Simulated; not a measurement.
# Rh2Ga4Tm2, PBE: a self-consistent calculation at fixed positions

Program: an electronic-structure code (development build), plane waves with its own PAW datasets. The cell is a known structure type with other elements put in, at an estimated volume. It was generated, and needn't be a real material.

## Input

Lengths are in Å, energies in eV and positions fractional. Keys for the starting density, mixing and convergence are left out.

```yaml
crystal:
  lattice:
    - [4.286089, 0.0, 0.0]
    - [2.143045, -4.911677, 0.0]
    - [0.0, 0.0, -6.471463]
  atoms:
    - { symbol: Rh, position: [0.8001, 0.3998, 0.75] }
    - { symbol: Rh, position: [0.1999, 0.6002, 0.25] }
    - { symbol: Ga, position: [0.3695, 0.261, 0.94] }
    - { symbol: Ga, position: [0.6305, 0.739, 0.44] }
    - { symbol: Ga, position: [0.6305, 0.739, 0.06] }
    - { symbol: Ga, position: [0.3695, 0.261, 0.56] }
    - { symbol: Tm, position: [0.0888, 0.8224, 0.75] }
    - { symbol: Tm, position: [0.9112, 0.1776, 0.25] }
kpoints:
  mp_grid: { grid: [5, 4, 3], shift: [0.0, 0.5, 0.0] }
magnetization:
  spin_polarized: false
scf:
  occupations: { method: fermi_dirac, width: 0.0148 }
  lower_state_search: "off"
hamiltonian:
  pseudopotentials: { kind: paw }
  xc: pbe
basis:
  ecutwfc: 420
```

## Result

- Free energy: -53765.4998 eV per cell, -6720.6875 eV per atom (its zero depends on the PAW datasets)
- Energy extrapolated to zero smearing: -53765.4899 eV per cell
- Valence electrons: 132
- k-points at the start of the run: 20
- Spin: not polarised

Electrons near each atom are the smooth valence density's integral over a sphere (radii in Å: Rh 1.40, Ga 1.40, Tm 1.40). The spheres may overlap, only waves up to 11 Å⁻¹ are summed, and the values aren't ionic charges.

| Atom | Electrons |
|---|---|
| Rh 1 | 16.53 |
| Rh 2 | 16.53 |
| Ga 3 | 12.36 |
| Ga 4 | 12.36 |
| Ga 5 | 12.36 |
| Ga 6 | 12.36 |
| Tm 7 | 21.03 |
| Tm 8 | 21.03 |

Long-wave Fourier components of the smooth valence density, as its integral over the cell times exp(-iG·r), in electrons:

| h k l | d, Å | Re | Im |
|---|---|---|---|
| 0 1 0 | 4.912 | -8.94 | 0.00 |
| 1 0 0 | 3.928 | 10.4 | 0.00 |
| 1 1 0 | 3.928 | 10.4 | 0.00 |
| 0 1 1 | 3.912 | -2.02 | 0.00 |
| 0 1 -1 | 3.912 | 2.02 | 0.00 |
| 1 0 1 | 3.358 | 5.82 | 0.00 |
| 1 0 -1 | 3.358 | -5.82 | 0.00 |
| 1 1 1 | 3.358 | -5.82 | 0.00 |
| 1 1 -1 | 3.358 | 5.82 | 0.00 |
| 0 0 2 | 3.236 | -28.1 | 0.00 |
| 0 1 2 | 2.702 | 1.07 | 0.00 |
| 0 1 -2 | 2.702 | 1.07 | 0.00 |
| 1 2 0 | 2.602 | 7.75 | 0.00 |
| 1 -1 0 | 2.602 | 7.75 | 0.00 |

This state isn't known to be the ground state.
